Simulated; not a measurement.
# YGa3SnTl2, a composed functional: a self-consistent calculation at fixed positions

Program: an electronic-structure code (development build), plane waves with its own PAW datasets. The cell is a crystal's, with a point defect. It was generated, and needn't be a real material.

## Input

Lengths are in Å, energies in eV and positions fractional. Keys for the starting density, mixing and convergence are left out.

```yaml
crystal:
  lattice:
    - [-3.588194, 3.560328, 2.964274]
    - [3.5964, -3.560309, 2.974293]
    - [3.510215, 3.48233, -2.96425]
  atoms:
    - { symbol: "Y", position: [0.011434, 0.006406, 0.002439] }
    - { symbol: Ga, position: [0.284499, 0.303379, 0.602682] }
    - { symbol: Ga, position: [0.309539, 0.731445, 0.003601] }
    - { symbol: Sn, position: [0.702964, 0.696258, 0.394835] }
    - { symbol: Ga, position: [0.686641, 0.294019, 0.997162] }
    - { symbol: Tl, position: [0.741818, 0.246086, 0.494839] }
    - { symbol: Tl, position: [0.271314, 0.765302, 0.514755] }
kpoints:
  mp_grid: { grid: [4, 4, 4], shift: [0.0, 0.0, 0.0] }
magnetization:
  spin_polarized: false
scf:
  occupations: { method: fermi_dirac }
  lower_state_search: "off"
hamiltonian:
  pseudopotentials: { kind: paw }
  xc: { exchange: { slater: 0.42, rpw86: 0.58 }, correlation: pbe }
basis:
  ecutwfc: 420
```

## Result

- Free energy: -43693.1258 eV per cell, -6241.8751 eV per atom (its zero depends on the PAW datasets)
- Energy extrapolated to zero smearing: -43693.0782 eV per cell
- Valence electrons: 90
- k-points at the start of the run: 36
- Spin: not polarised

Electrons near each atom are the smooth valence density's integral over a sphere (radii in Å: Y 1.40, Ga 1.40, Sn 1.40, Tl 1.40). The spheres may overlap, only waves up to 11 Å⁻¹ are summed, and the values aren't ionic charges.

| Atom | Electrons |
|---|---|
| Y 1 | 8.86 |
| Ga 2 | 11.97 |
| Ga 3 | 12.02 |
| Sn 4 | 12.38 |
| Ga 5 | 12.00 |
| Tl 6 | 11.45 |
| Tl 7 | 11.46 |

Long-wave Fourier components of the smooth valence density, as its integral over the cell times exp(-iG·r), in electrons:

| h k l | d, Å | Re | Im |
|---|---|---|---|
| 1 -1 0 | 5.058 | -8.47 | -1.02 |
| 0 0 1 | 4.947 | -7.46 | 0.29 |
| 0 1 0 | 4.563 | -2.66 | -0.14 |
| 1 0 -1 | 4.550 | -8.00 | -0.69 |
| 1 0 0 | 4.540 | -7.87 | -0.93 |
| 0 1 -1 | 4.540 | -3.79 | 0.36 |
| 1 -1 -1 | 3.553 | -8.56 | -2.12 |
| 1 -1 1 | 3.521 | -10.1 | -2.73 |
| 1 1 -1 | 2.969 | 26.5 | -0.42 |
| 1 -2 0 | 2.820 | 9.83 | 2.84 |
| 2 -1 -1 | 2.814 | 10.4 | 1.50 |
| 1 -2 1 | 2.807 | 12.9 | 0.88 |
| 2 -1 0 | 2.804 | 17.8 | -0.35 |
| 0 1 1 | 2.781 | 13.7 | 0.82 |

This state isn't known to be the ground state.
